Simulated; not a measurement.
# PtCdC6N6, PBE: a self-consistent calculation at fixed positions

Program: an electronic-structure code (development build), plane waves with its own PAW datasets. The cell is strained, with displaced atoms. It was generated, and needn't be a real material.

## Input

Lengths are in Å, energies in eV and positions fractional. Keys for the starting density, mixing and convergence are left out.

```yaml
crystal:
  lattice:
    - [-0.03701583, 5.70236951, 5.51296821]
    - [5.72036404, 0.06811693, 5.40783546]
    - [5.76690683, 5.64377954, 0.02157414]
  atoms:
    - { symbol: Pt, position: [0.9952311, 0.00585205, 0.99180914] }
    - { symbol: Cd, position: [0.50633838, 0.51021884, 0.50955132] }
    - { symbol: C, position: [0.80433618, 0.18337738, 0.8124169] }
    - { symbol: C, position: [0.82453311, 0.1767516, 0.18087283] }
    - { symbol: C, position: [0.17903831, 0.77968789, 0.2162624] }
    - { symbol: C, position: [0.17945482, 0.81900424, 0.81369138] }
    - { symbol: C, position: [0.81015115, 0.82689491, 0.18688182] }
    - { symbol: C, position: [0.18435084, 0.19528039, 0.80747183] }
    - { symbol: "N", position: [0.71684682, 0.27714031, 0.73021917] }
    - { symbol: "N", position: [0.70155429, 0.3025586, 0.27758082] }
    - { symbol: "N", position: [0.29301684, 0.73393404, 0.26619659] }
    - { symbol: "N", position: [0.30788292, 0.71870406, 0.69517518] }
    - { symbol: "N", position: [0.72076053, 0.71730055, 0.28849265] }
    - { symbol: "N", position: [0.29780024, 0.27883672, 0.70816239] }
kpoints:
  mp_grid: { grid: [3, 3, 3], shift: [0.0, 0.5, 0.5] }
magnetization:
  spin_polarized: false
scf:
  occupations: { method: methfessel_paxton, width: 0.0145 }
  lower_state_search: "off"
hamiltonian:
  pseudopotentials: { kind: paw }
  xc: pbe
basis:
  ecutwfc: 420
```

## Result

- Free energy: -24573.6508 eV per cell, -1755.2608 eV per atom (its zero depends on the PAW datasets)
- Energy extrapolated to zero smearing: -24573.6508 eV per cell
- Valence electrons: 92
- k-points at the start of the run: 14
- Spin: not polarised

Electrons near each atom are the smooth valence density's integral over a sphere (radii in Å: Pt 1.40, Cd 1.40, C 1.06, N 1.02). The spheres may overlap, only waves up to 11 Å⁻¹ are summed, and the values aren't ionic charges.

| Atom | Electrons |
|---|---|
| Pt 1 | 17.39 |
| Cd 2 | 18.50 |
| C 3 | 5.49 |
| C 4 | 4.13 |
| C 5 | 5.19 |
| C 6 | 4.16 |
| C 7 | 5.00 |
| C 8 | 4.96 |
| N 9 | 5.87 |
| N 10 | 4.95 |
| N 11 | 5.71 |
| N 12 | 5.03 |
| N 13 | 5.51 |
| N 14 | 5.50 |

Long-wave Fourier components of the smooth valence density, as its integral over the cell times exp(-iG·r), in electrons:

| h k l | d, Å | Re | Im |
|---|---|---|---|
| 1 0 0 | 6.560 | -1.21 | 1.60 |
| 1 1 1 | 6.502 | 0.99 | 3.90 |
| 0 0 1 | 6.465 | -0.40 | 1.51 |
| 0 1 0 | 6.394 | 0.27 | 0.83 |
| 0 1 1 | 5.762 | 52.0 | -2.39 |
| 1 0 1 | 5.638 | 50.2 | 0.20 |
| 1 1 0 | 5.448 | 50.4 | -1.65 |
| 1 1 2 | 4.034 | 19.1 | -2.79 |
| 1 -1 0 | 4.026 | 20.5 | 1.27 |
| 1 0 -1 | 3.989 | 21.1 | 1.87 |
| 2 1 1 | 3.963 | 19.4 | -1.58 |
| 1 2 1 | 3.929 | 19.7 | -2.05 |
| 0 1 -1 | 3.874 | 18.1 | -2.67 |
| 1 -1 -1 | 3.470 | -2.14 | -0.71 |

This state isn't known to be the ground state.
